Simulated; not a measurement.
# GaTiCo2, a composed functional: a self-consistent calculation at fixed positions

Program: an electronic-structure code (development build), plane waves with its own PAW datasets. The cell is a known structure type with other elements put in, then strained and with its atoms displaced. It was generated, and needn't be a real material.

## Input

Lengths are in Å, energies in eV and positions fractional. Keys for the starting density, mixing and convergence are left out.

```yaml
crystal:
  lattice:
    - [-0.014269, 2.944125, 2.954385]
    - [2.958325, -0.005378, 2.945494]
    - [2.95914, 2.936049, -0.006193]
  atoms:
    - { symbol: Ga, position: [0.989552, 0.0005, 0.01611] }
    - { symbol: Ti, position: [0.502922, 0.514949, 0.488514], spin: 1.0 }
    - { symbol: Co, position: [0.247181, 0.243591, 0.260494], spin: -3.0 }
    - { symbol: Co, position: [0.778443, 0.748408, 0.747803], spin: 3.0 }
kpoints:
  mp_grid: { grid: [5, 5, 5], shift: [0, 0, 0] }
magnetization:
  spin_polarized: true
scf:
  occupations: { method: fermi_dirac }
hamiltonian:
  pseudopotentials: { kind: paw }
  xc:
    exchange: pbe
    correlation: pbe
    exx: [{ coeff: 0.365, omega: 0.824 }, { coeff: 0.127 }]
basis:
  ecutwfc: 420
```

## Result

- Free energy: -16532.1591 eV per cell, -4133.0398 eV per atom (its zero depends on the PAW datasets)
- Energy extrapolated to zero smearing: -16532.1389 eV per cell
- Valence electrons: 59
- k-points at the start of the run: 63
- Spin: collinear
- Total spin moment of the cell: about 0.0 μB

Electrons near each atom are the smooth valence density's integral over a sphere (radii in Å: Ga 1.40, Ti 1.40, Co 1.39). The spheres may overlap, only waves up to 11 Å⁻¹ are summed, and the values aren't ionic charges. The spin moments are the program's own, from other spheres that don't overlap.

| Atom | Electrons | Spin moment, μB |
|---|---|---|
| Ga 1 | 12.59 | 0.00 |
| Ti 2 | 11.25 | 0.02 |
| Co 3 | 16.94 | -1.79 |
| Co 4 | 16.92 | 1.79 |

Long-wave Fourier components of the smooth valence density, as the integral over the cell of the density times exp(-iG·r), in electrons:

| h k l | d, Å | Re | Im |
|---|---|---|---|
| 1 0 0 | 3.423 | 4.36 | 0.57 |
| 0 0 1 | 3.410 | 0.65 | -1.55 |
| 0 1 0 | 3.409 | 2.19 | 0.74 |
| 1 1 1 | 3.401 | -0.22 | 0.10 |
| 0 1 1 | 2.966 | -8.88 | -1.08 |
| 1 1 0 | 2.953 | -8.69 | 1.14 |
| 1 0 1 | 2.943 | -8.65 | 2.73 |
| 1 0 -1 | 2.098 | 31.8 | -0.33 |
| 1 -1 0 | 2.094 | 31.9 | -1.22 |
| 1 2 1 | 2.087 | 31.9 | -2.08 |
| 2 1 1 | 2.085 | 31.4 | -3.25 |
| 1 1 2 | 2.084 | 31.8 | -2.97 |
| 0 1 -1 | 2.083 | 31.8 | 0.89 |
| 1 -1 -1 | 1.791 | 0.07 | 1.24 |

This state isn't known to be the ground state.
